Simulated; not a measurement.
# Bi4Cl4S4, PBE: a self-consistent calculation at fixed positions

Program: an electronic-structure code (development build), plane waves with its own PAW datasets. The cell is disordered. It was generated, and needn't be a real material.

## Input

Lengths are in Å, energies in eV and positions fractional. Keys for the starting density, mixing and convergence are left out.

```yaml
crystal:
  lattice:
    - [6.860108, -1.185842, 0.238679]
    - [0.519235, 7.895233, -0.287338]
    - [0.462603, -0.807006, 6.279297]
  atoms:
    - { symbol: Bi, position: [0.86647, 0.567184, 0.092709] }
    - { symbol: Bi, position: [0.551999, 0.776658, 0.489622] }
    - { symbol: Bi, position: [0.664312, 0.303244, 0.450988] }
    - { symbol: Bi, position: [0.164576, 0.317391, 0.524913] }
    - { symbol: Cl, position: [0.548719, 0.284134, 0.93545] }
    - { symbol: Cl, position: [0.968779, 0.953251, 0.050613] }
    - { symbol: Cl, position: [0.151015, 0.283829, 0.024472] }
    - { symbol: Cl, position: [0.565524, 0.98652, 0.106929] }
    - { symbol: S, position: [0.471345, 0.641766, 0.936352] }
    - { symbol: S, position: [0.162113, 0.831877, 0.340061] }
    - { symbol: S, position: [0.920572, 0.641534, 0.62315] }
    - { symbol: S, position: [0.831737, 0.064995, 0.716567] }
kpoints:
  mp_grid: { grid: [3, 3, 3], shift: [0.5, 0.0, 0.0] }
magnetization:
  spin_polarized: false
scf:
  occupations: { method: cold, width: 0.2913 }
  lower_state_search: "off"
hamiltonian:
  pseudopotentials: { kind: paw }
  xc: pbe
basis:
  ecutwfc: 420
```

## Result

- Free energy: -57508.6634 eV per cell, -4792.3886 eV per atom (its zero depends on the PAW datasets)
- Energy extrapolated to zero smearing: -57508.6621 eV per cell
- Valence electrons: 112
- k-points at the start of the run: 14
- Spin: not polarised

Electrons near each atom are the smooth valence density's integral over a sphere (radii in Å: Bi 1.40, Cl 1.28, S 1.32). The spheres may overlap, only waves up to 11 Å⁻¹ are summed, and the values aren't ionic charges.

| Atom | Electrons |
|---|---|
| Bi 1 | 12.49 |
| Bi 2 | 12.51 |
| Bi 3 | 12.57 |
| Bi 4 | 12.49 |
| Cl 5 | 6.09 |
| Cl 6 | 6.07 |
| Cl 7 | 6.10 |
| Cl 8 | 6.08 |
| S 9 | 4.90 |
| S 10 | 4.89 |
| S 11 | 4.97 |
| S 12 | 4.92 |

Long-wave Fourier components of the smooth valence density, as its integral over the cell times exp(-iG·r), in electrons:

| h k l | d, Å | Re | Im |
|---|---|---|---|
| 0 1 0 | 7.788 | -9.16 | -5.31 |
| 1 0 0 | 6.882 | -0.82 | 15.8 |
| 0 0 1 | 6.228 | -7.02 | -7.61 |
| 1 -1 0 | 5.399 | 1.07 | 1.75 |
| 0 1 -1 | 5.254 | -2.93 | 4.26 |
| 1 1 0 | 4.945 | -11.2 | -5.08 |
| 1 0 1 | 4.901 | 9.46 | 1.71 |
| 0 1 1 | 4.550 | 6.65 | 3.56 |
| 1 -1 1 | 4.527 | -6.68 | -4.49 |
| 1 0 -1 | 4.379 | 5.84 | 2.92 |
| 1 1 -1 | 3.896 | 2.65 | 3.56 |
| 0 2 0 | 3.894 | -17.8 | 9.87 |
| 1 1 1 | 3.850 | -5.92 | 8.19 |
| 1 -1 -1 | 3.743 | 12.1 | -17.6 |

This state isn't known to be the ground state.
